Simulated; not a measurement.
# Tl6I2Cl2, a composed functional: a self-consistent calculation at fixed positions

Program: an electronic-structure code (development build), plane waves with its own PAW datasets. The cell is a known structure type with other elements put in, then strained and with its atoms displaced. It was generated, and needn't be a real material.

## Input

Lengths are in Å, energies in eV and positions fractional. Keys for the starting density, mixing and convergence are left out.

```yaml
crystal:
  lattice:
    - [3.682126, 6.385285, -0.015502]
    - [-3.711139, 6.402036, -0.030145]
    - [0.013031, -0.023453, 6.572135]
  atoms:
    - { symbol: Tl, position: [0.180071, 0.177856, 0.259373] }
    - { symbol: Tl, position: [0.836199, 0.328278, 0.746124] }
    - { symbol: Tl, position: [0.689133, 0.170721, 0.297784] }
    - { symbol: Tl, position: [0.795417, 0.862392, 0.754002] }
    - { symbol: Tl, position: [0.141222, 0.681816, 0.228255] }
    - { symbol: Tl, position: [0.285025, 0.860772, 0.735506] }
    - { symbol: I, position: [0.686216, 0.631533, 0.311294] }
    - { symbol: I, position: [0.356461, 0.305298, 0.707615] }
    - { symbol: Cl, position: [0.978228, 0.036623, 0.02502] }
    - { symbol: Cl, position: [0.042502, 0.977701, 0.544679] }
kpoints:
  mp_grid: { grid: [3, 3, 3], shift: [0.5, 0.5, 0.5] }
magnetization:
  spin_polarized: false
scf:
  occupations: { method: fermi_dirac }
  lower_state_search: "off"
hamiltonian:
  pseudopotentials: { kind: paw }
  xc: { exchange: r2scan, correlation: pbesol }
basis:
  ecutwfc: 500
```

## Result

- Free energy: -86085.3178 eV per cell, -8608.5318 eV per atom (its zero depends on the PAW datasets)
- Energy extrapolated to zero smearing: -86085.2470 eV per cell
- Valence electrons: 126
- k-points at the start of the run: 14
- Spin: not polarised

Electrons near each atom are the smooth valence density's integral over a sphere (radii in Å: Tl 1.40, I 1.40, Cl 1.28). The spheres may overlap, only waves up to 11 Å⁻¹ are summed, and the values aren't ionic charges.

| Atom | Electrons |
|---|---|
| Tl 1 | 11.23 |
| Tl 2 | 11.30 |
| Tl 3 | 11.30 |
| Tl 4 | 11.23 |
| Tl 5 | 11.24 |
| Tl 6 | 11.76 |
| I 7 | 15.07 |
| I 8 | 15.08 |
| Cl 9 | 6.46 |
| Cl 10 | 6.84 |

Long-wave Fourier components of the smooth valence density, as its integral over the cell times exp(-iG·r), in electrons:

| h k l | d, Å | Re | Im |
|---|---|---|---|
| 0 0 1 | 6.572 | -12.8 | 1.89 |
| 0 1 0 | 6.413 | 10.9 | -5.99 |
| 1 1 0 | 6.394 | 9.03 | -1.43 |
| 1 0 0 | 6.388 | 10.3 | 2.31 |
| 0 1 -1 | 4.606 | -4.33 | -6.02 |
| 1 1 -1 | 4.599 | 8.52 | 1.80 |
| 1 0 -1 | 4.581 | -0.16 | 1.51 |
| 1 0 1 | 4.580 | 12.5 | -5.88 |
| 0 1 1 | 4.574 | 8.78 | 9.51 |
| 1 1 1 | 4.566 | -3.62 | 2.54 |
| 1 2 0 | 3.700 | 15.0 | 5.68 |
| 1 -1 0 | 3.697 | 14.4 | -9.08 |
| 2 1 0 | 3.685 | 16.9 | -2.66 |
| 0 0 2 | 3.286 | -53.8 | 0.67 |

This state isn't known to be the ground state.
